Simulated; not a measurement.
# InO2H2, r2SCAN: a self-consistent calculation at fixed positions

Program: an electronic-structure code (development build), plane waves with its own PAW datasets. The system is an isolated atom, molecule or cluster in a periodic box.

## Input

Lengths are in Å, energies in eV and positions fractional. Keys for the starting density, mixing and convergence are left out.

```yaml
crystal:
  lattice:
    - [14.999312, 0.0, 0.0]
    - [0.0, 14.999312, 0.0]
    - [0.0, 0.0, 14.999312]
  atoms:
    - { symbol: In, position: [0.5, 0.5, 0.5] }
    - { symbol: O, position: [0.5, 0.5, 0.643875677] }
    - { symbol: H, position: [0.5, 0.558669359, 0.671210264] }
    - { symbol: O, position: [0.5, 0.5, 0.356124323] }
    - { symbol: H, position: [0.5, 0.558669359, 0.328789736] }
kpoints:
  mp_grid: { grid: [1, 1, 1], shift: [0.0, 0.0, 0.0] }
magnetization:
  spin_polarized: false
scf:
  occupations: { method: fermi_dirac }
  lower_state_search: "off"
hamiltonian:
  pseudopotentials: { kind: paw }
  xc: r2scan
basis:
  ecutwfc: 500
```

## Result

- Free energy: -6777.6339 eV per cell, -1355.5268 eV per atom (its zero depends on the PAW datasets)
- Energy extrapolated to zero smearing: -6777.5646 eV per cell
- Valence electrons: 27
- k-points at the start of the run: 1
- Spin: not polarised

Electrons near each atom are the smooth valence density's integral over a sphere (radii in Å: In 1.40, O 0.95, H 0.66). The spheres may overlap, only waves up to 11 Å⁻¹ are summed, and the values aren't ionic charges.

| Atom | Electrons |
|---|---|
| In 1 | 11.28 |
| O 2 | 5.74 |
| H 3 | 1.04 |
| O 4 | 5.74 |
| H 5 | 1.04 |

Long-wave Fourier components of the smooth valence density, as its integral over the cell times exp(-iG·r), in electrons:

| h k l | d, Å | Re | Im |
|---|---|---|---|
| 0 0 1 | 14.999 | -20.7 | 0.00 |
| 0 1 0 | 14.999 | -26.4 | 0.52 |
| 1 0 0 | 14.999 | -26.4 | 0.00 |
| 0 1 1 | 10.606 | 20.3 | -0.28 |
| 0 1 -1 | 10.606 | 20.3 | -0.28 |
| 1 0 1 | 10.606 | 20.3 | 0.00 |
| 1 0 -1 | 10.606 | 20.3 | 0.00 |
| 1 1 0 | 10.606 | 25.9 | -0.51 |
| 1 -1 0 | 10.606 | 25.9 | 0.51 |
| 1 1 1 | 8.660 | -19.9 | 0.27 |
| 1 1 -1 | 8.660 | -19.9 | 0.27 |
| 1 -1 1 | 8.660 | -19.9 | -0.27 |
| 1 -1 -1 | 8.660 | -19.9 | -0.27 |
| 0 0 2 | 7.500 | 7.49 | 0.00 |

This state isn't known to be the ground state.
